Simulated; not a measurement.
# Rb, PBE: a self-consistent calculation at fixed positions

Program: an electronic-structure code (development build), plane waves with its own PAW datasets. The system is an isolated atom, molecule or cluster in a periodic box.

## Input

Lengths are in Å, energies in eV and positions fractional. Keys for the starting density, mixing and convergence are left out.

```yaml
crystal:
  lattice:
    - [8.006526, 0.0, 0.0]
    - [0.0, 9.607566, 0.0]
    - [0.0, 0.0, 6.95598]
  atoms:
    - { symbol: Rb, position: [0.983244, 0.171692, 0.149377] }
kpoints:
  mp_grid: { grid: [1, 1, 1], shift: [0.0, 0.0, 0.0] }
magnetization:
  spin_polarized: false
scf:
  occupations: { method: fermi_dirac }
  lower_state_search: "off"
hamiltonian:
  pseudopotentials: { kind: paw }
  xc: pbe
basis:
  ecutwfc: 420
```

## Result

- Free energy: -3267.0266 eV per cell, -3267.0266 eV per atom (its zero depends on the PAW datasets)
- Energy extrapolated to zero smearing: -3266.9573 eV per cell
- Valence electrons: 9
- k-points at the start of the run: 1
- Spin: not polarised

Electrons near each atom are the smooth valence density's integral over a sphere (radii in Å: Rb 1.40). The spheres may overlap, only waves up to 11 Å⁻¹ are summed, and the values aren't ionic charges.

| Atom | Electrons |
|---|---|
| Rb 1 | 7.41 |

Long-wave Fourier components of the smooth valence density, as its integral over the cell times exp(-iG·r), in electrons:

| h k l | d, Å | Re | Im |
|---|---|---|---|
| 0 1 0 | 9.608 | 3.79 | -7.07 |
| 1 0 0 | 8.007 | 7.56 | 0.80 |
| 0 0 1 | 6.956 | 4.26 | -5.82 |
| 1 1 0 | 6.151 | 3.94 | -5.79 |
| 1 -1 0 | 6.151 | 2.64 | 6.50 |
| 0 1 1 | 5.634 | -2.90 | -6.05 |
| 0 1 -1 | 5.634 | 6.65 | -0.94 |
| 1 0 1 | 5.251 | 4.37 | -4.80 |
| 1 0 -1 | 5.251 | 3.27 | 5.61 |
| 0 2 0 | 4.804 | -3.49 | -5.25 |
| 1 1 1 | 4.608 | -2.03 | -5.73 |
| 1 1 -1 | 4.608 | 6.07 | -0.21 |
| 1 -1 1 | 4.608 | 5.89 | 1.48 |
| 1 -1 -1 | 4.608 | -3.19 | 5.18 |

This state isn't known to be the ground state.
